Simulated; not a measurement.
# LuAl8Fe4, r2SCAN +U: a self-consistent calculation at fixed positions

Program: an electronic-structure code (development build), plane waves with its own PAW datasets. The cell matches entry 8104154 of the Crystallography Open Database, at 1.039 times its volume per atom.

## Input

Lengths are in Å, energies in eV and positions fractional. Keys for the starting density, mixing and convergence are left out.

```yaml
crystal:
  lattice:
    - [0.0, 0.0, 5.109413]
    - [4.419291, -4.419291, 2.554707]
    - [4.419291, 4.419291, -2.554707]
  atoms:
    - { symbol: Lu, position: [0.0, 0.0, 0.0] }
    - { symbol: Al, position: [0.5, 0.7807, 0.7807] }
    - { symbol: Al, position: [0.2807, 0.2193, 0.7807] }
    - { symbol: Al, position: [0.5, 0.2193, 0.2193] }
    - { symbol: Al, position: [0.7193, 0.7807, 0.2193] }
    - { symbol: Al, position: [0.0, 0.34049, 0.34049] }
    - { symbol: Al, position: [0.34049, 0.65951, 0.34049] }
    - { symbol: Al, position: [0.0, 0.65951, 0.65951] }
    - { symbol: Al, position: [0.65951, 0.34049, 0.65951] }
    - { symbol: Fe, position: [0.5, 0.0, 0.5] }
    - { symbol: Fe, position: [0.5, 0.5, 0.0] }
    - { symbol: Fe, position: [0.0, 0.0, 0.5] }
    - { symbol: Fe, position: [0.0, 0.5, 0.0] }
kpoints:
  mp_grid: { grid: [4, 3, 3], shift: [0.5, 0.0, 0.0] }
magnetization:
  spin_polarized: false
scf:
  occupations: { method: methfessel_paxton, width: 0.056 }
  lower_state_search: "off"
hamiltonian:
  pseudopotentials: { kind: paw }
  xc: r2scan
  hubbard:
    projectors: all-electron-ortho-atomic
    sites: [{ species: Fe, l: d, u: 3.17, j: 0.63 }]
basis:
  ecutwfc: 500
```

## Result

- Free energy: -37002.7366 eV per cell, -2846.3644 eV per atom (its zero depends on the PAW datasets)
- Energy extrapolated to zero smearing: -37002.7366 eV per cell
- Valence electrons: 113
- k-points at the start of the run: 12
- Spin: not polarised

Electrons near each atom are the smooth valence density's integral over a sphere (radii in Å: Lu 1.40, Al 1.40, Fe 1.40). The spheres may overlap, only waves up to 11 Å⁻¹ are summed, and the values aren't ionic charges.

| Atom | Electrons |
|---|---|
| Lu 1 | 22.85 |
| Al 2 | 2.33 |
| Al 3 | 2.33 |
| Al 4 | 2.33 |
| Al 5 | 2.33 |
| Al 6 | 2.16 |
| Al 7 | 2.16 |
| Al 8 | 2.16 |
| Al 9 | 2.16 |
| Fe 10 | 15.88 |
| Fe 11 | 15.88 |
| Fe 12 | 15.89 |
| Fe 13 | 15.89 |

Eigenvalues of the Hubbard occupation matrices (for one spin):

- Fe 10 3d: 0.42 0.61 0.77 0.84 0.89
- Fe 11 3d: 0.42 0.61 0.77 0.84 0.89
- Fe 12 3d: 0.42 0.62 0.76 0.83 0.89
- Fe 13 3d: 0.42 0.62 0.76 0.83 0.89

Long-wave Fourier components of the smooth valence density, as its integral over the cell times exp(-iG·r), in electrons:

| h k l | d, Å | Re | Im |
|---|---|---|---|
| 0 0 1 | 6.250 | 19.7 | 0.00 |
| 0 1 0 | 6.250 | 19.7 | 0.00 |
| 1 0 0 | 4.423 | 18.4 | 0.00 |
| 1 0 -1 | 4.423 | 18.4 | 0.00 |
| 1 1 0 | 4.423 | 18.4 | 0.00 |
| 1 1 -1 | 4.423 | 18.4 | 0.00 |
| 0 1 1 | 4.419 | -32.2 | 0.00 |
| 0 1 -1 | 4.419 | -32.2 | 0.00 |
| 1 0 1 | 3.126 | 17.3 | 0.00 |
| 1 0 -2 | 3.126 | 17.3 | 0.00 |
| 1 1 1 | 3.126 | 17.3 | 0.00 |
| 1 1 -2 | 3.126 | 17.3 | 0.00 |
| 1 2 0 | 3.126 | 17.3 | 0.00 |
| 1 2 -1 | 3.126 | 17.3 | 0.00 |

A later search on this cell and these settings reached a state 1.4 meV per atom lower, so the state above isn't the ground state.
